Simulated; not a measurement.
# Sc4Au4, a composed functional: a self-consistent calculation at fixed positions

Program: an electronic-structure code (development build), plane waves with its own PAW datasets. The cell is strained, with displaced atoms. It was generated, and needn't be a real material.

## Input

Lengths are in Å, energies in eV and positions fractional. Keys for the starting density, mixing and convergence are left out.

```yaml
crystal:
  lattice:
    - [6.863148, 0.02811, 0.037435]
    - [0.02811, 6.902995, 0.016823]
    - [0.018717, 0.008412, 3.469885]
  atoms:
    - { symbol: Sc, position: [0.268781, 0.262894, 0.471326] }
    - { symbol: Sc, position: [0.240804, 0.747929, 0.476247] }
    - { symbol: Sc, position: [0.738536, 0.237942, 0.5174] }
    - { symbol: Sc, position: [0.740111, 0.754529, 0.516538] }
    - { symbol: Au, position: [0.010324, 0.98787, 0.965926] }
    - { symbol: Au, position: [0.010707, 0.491581, 0.962827] }
    - { symbol: Au, position: [0.509929, 0.986305, 0.964745] }
    - { symbol: Au, position: [0.488915, 0.502413, 0.024297] }
kpoints:
  mp_grid: { grid: [3, 3, 5], shift: [0.5, 0.0, 0.0] }
magnetization:
  spin_polarized: false
scf:
  occupations: { method: fermi_dirac }
  lower_state_search: "off"
hamiltonian:
  pseudopotentials: { kind: paw }
  xc: { exchange: { slater: 0.14, rpbe: 0.86 }, correlation: pbesol }
basis:
  ecutwfc: 420
```

## Result

- Free energy: -61037.8190 eV per cell, -7629.7274 eV per atom (its zero depends on the PAW datasets)
- Energy extrapolated to zero smearing: -61037.7313 eV per cell
- Valence electrons: 120
- k-points at the start of the run: 23
- Spin: not polarised

Electrons near each atom are the smooth valence density's integral over a sphere (radii in Å: Sc 1.40, Au 1.40). The spheres may overlap, only waves up to 11 Å⁻¹ are summed, and the values aren't ionic charges.

| Atom | Electrons |
|---|---|
| Sc 1 | 9.46 |
| Sc 2 | 9.47 |
| Sc 3 | 9.41 |
| Sc 4 | 9.45 |
| Au 5 | 17.86 |
| Au 6 | 17.86 |
| Au 7 | 17.92 |
| Au 8 | 17.92 |

Long-wave Fourier components of the smooth valence density, as its integral over the cell times exp(-iG·r), in electrons:

| h k l | d, Å | Re | Im |
|---|---|---|---|
| 0 1 0 | 6.903 | 0.01 | 2.21 |
| 1 0 0 | 6.863 | -1.86 | -2.37 |
| 1 1 0 | 4.887 | 0.04 | 4.19 |
| 1 -1 0 | 4.847 | 0.04 | 3.43 |
| 0 0 1 | 3.470 | 23.7 | 5.97 |
| 0 2 0 | 3.451 | 24.2 | 5.57 |
| 2 0 0 | 3.431 | 24.3 | -4.34 |
| 1 0 1 | 3.110 | -2.35 | 2.79 |
| 0 1 1 | 3.106 | -0.64 | 5.86 |
| 0 1 -1 | 3.094 | 0.17 | -3.08 |
| 1 2 0 | 3.094 | 2.76 | -0.36 |
| 1 0 -1 | 3.083 | 4.48 | -6.27 |
| 2 1 0 | 3.083 | 2.15 | -2.07 |
| 1 -2 0 | 3.073 | -0.28 | -2.99 |

This state isn't known to be the ground state.
